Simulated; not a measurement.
# Mn2Ga2S4Se, PBE: a self-consistent calculation at fixed positions

Program: an electronic-structure code (development build), plane waves with its own PAW datasets. The cell is a crystal's, with a point defect. It was generated, and needn't be a real material.

## Input

Lengths are in Å, energies in eV and positions fractional. Keys for the starting density, mixing and convergence are left out.

```yaml
crystal:
  lattice:
    - [-0.00567, 5.869661, 0.110312]
    - [5.797255, -0.00567, -0.004051]
    - [2.899411, 2.833459, -5.157251]
  atoms:
    - { symbol: Mn, position: [0.99284, 0.007335, 0.995803] }
    - { symbol: Mn, position: [0.715437, 0.228366, 0.509518] }
    - { symbol: Ga, position: [0.491708, 0.526188, 0.989165] }
    - { symbol: Ga, position: [0.241231, 0.738784, 0.506984] }
    - { symbol: S, position: [0.366124, 0.398055, 0.776668] }
    - { symbol: S, position: [0.594842, 0.13928, 0.241427] }
    - { symbol: S, position: [0.860023, 0.848848, 0.756978] }
    - { symbol: S, position: [0.169145, 0.610933, 0.242349] }
    - { symbol: Se, position: [0.261082, 0.245858, 0.522358] }
kpoints:
  mp_grid: { grid: [4, 4, 4], shift: [0.5, 0.0, 0.5] }
magnetization:
  spin_polarized: false
scf:
  occupations: { method: fermi_dirac }
  lower_state_search: "off"
hamiltonian:
  pseudopotentials: { kind: paw }
  xc: pbe
basis:
  ecutwfc: 420
```

## Result

- Free energy: -24436.4943 eV per cell, -2715.1660 eV per atom (its zero depends on the PAW datasets)
- Energy extrapolated to zero smearing: -24436.2748 eV per cell
- Valence electrons: 96
- k-points at the start of the run: 32
- Spin: not polarised

Electrons near each atom are the smooth valence density's integral over a sphere (radii in Å: Mn 1.40, Ga 1.40, S 1.32, Se 1.40). The spheres may overlap, only waves up to 11 Å⁻¹ are summed, and the values aren't ionic charges.

| Atom | Electrons |
|---|---|
| Mn 1 | 14.21 |
| Mn 2 | 14.20 |
| Ga 3 | 12.56 |
| Ga 4 | 12.10 |
| S 5 | 5.49 |
| S 6 | 5.45 |
| S 7 | 5.40 |
| S 8 | 5.51 |
| Se 9 | 15.35 |

Long-wave Fourier components of the smooth valence density, as its integral over the cell times exp(-iG·r), in electrons:

| h k l | d, Å | Re | Im |
|---|---|---|---|
| 0 0 1 | 5.208 | -12.2 | 4.31 |
| 1 0 0 | 5.196 | -2.97 | -13.4 |
| 0 1 1 | 5.068 | 0.69 | 15.5 |
| 0 1 0 | 5.062 | 1.84 | -13.8 |
| 1 0 1 | 5.031 | 4.69 | 12.2 |
| 1 -1 0 | 4.128 | 12.8 | 2.12 |
| 1 1 1 | 4.120 | 13.2 | -6.67 |
| 1 -1 -1 | 3.279 | 29.5 | -8.08 |
| 1 1 0 | 3.272 | 28.2 | 16.1 |
| 1 -1 1 | 3.192 | 28.9 | 17.4 |
| 1 1 2 | 3.192 | 28.8 | -3.75 |
| 1 0 -1 | 3.038 | 3.30 | 9.08 |
| 0 1 2 | 2.980 | 0.07 | -12.3 |
| 0 1 -1 | 2.977 | -0.62 | 13.1 |

This state isn't known to be the ground state.
